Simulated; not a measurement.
# Zr2Cl2, r2SCAN: a self-consistent calculation at fixed positions

Program: an electronic-structure code (development build), plane waves with its own PAW datasets. The cell is a known structure type with other elements put in, then strained and with its atoms displaced. It was generated, and needn't be a real material.

## Input

Lengths are in Å, energies in eV and positions fractional. Keys for the starting density, mixing and convergence are left out.

```yaml
crystal:
  lattice:
    - [3.245854, 0.038682, 0.049554]
    - [-1.589427, 2.823466, 0.012011]
    - [-1.479398, 1.041726, 8.983607]
  atoms:
    - { symbol: Zr, position: [0.133614, 0.789121, 0.620603] }
    - { symbol: Zr, position: [0.792174, 0.219355, 0.36974] }
    - { symbol: Cl, position: [0.375347, 0.607074, 0.176649] }
    - { symbol: Cl, position: [0.635091, 0.449141, 0.853842] }
kpoints:
  mp_grid: { grid: [6, 6, 2], shift: [0.5, 0.5, 0.5] }
magnetization:
  spin_polarized: false
scf:
  occupations: { method: fermi_dirac }
  lower_state_search: "off"
hamiltonian:
  pseudopotentials: { kind: paw }
  xc: r2scan
basis:
  ecutwfc: 500
```

## Result

- Free energy: -10562.3282 eV per cell, -2640.5820 eV per atom (its zero depends on the PAW datasets)
- Energy extrapolated to zero smearing: -10562.3127 eV per cell
- Valence electrons: 38
- k-points at the start of the run: 36
- Spin: not polarised

Electrons near each atom are the smooth valence density's integral over a sphere (radii in Å: Zr 1.40, Cl 1.28). The spheres may overlap, only waves up to 11 Å⁻¹ are summed, and the values aren't ionic charges.

| Atom | Electrons |
|---|---|
| Zr 1 | 10.05 |
| Zr 2 | 10.19 |
| Cl 3 | 6.36 |
| Cl 4 | 6.24 |

Long-wave Fourier components of the smooth valence density, as the integral over the cell of the density times exp(-iG·r), in electrons:

| h k l | d, Å | Re | Im |
|---|---|---|---|
| 0 0 1 | 8.991 | -8.60 | -1.10 |
| 0 0 2 | 4.495 | -4.24 | 1.00 |
| 0 0 3 | 2.997 | 1.49 | 2.78 |
| 1 0 0 | 2.842 | 0.76 | 1.41 |
| 0 1 0 | 2.819 | -3.10 | 0.92 |
| 0 1 1 | 2.795 | -9.46 | 0.07 |
| 1 -1 -1 | 2.771 | -3.37 | -0.85 |
| 1 0 -1 | 2.763 | -8.34 | -1.97 |
| 1 -1 0 | 2.739 | -6.10 | -1.79 |
| 1 0 1 | 2.659 | -2.94 | 1.45 |
| 0 1 -1 | 2.595 | 0.45 | 0.09 |
| 1 -1 -2 | 2.566 | 1.14 | -0.49 |
| 0 1 2 | 2.540 | 13.2 | -1.25 |
| 1 -1 1 | 2.491 | 13.6 | 2.85 |

This state isn't known to be the ground state.
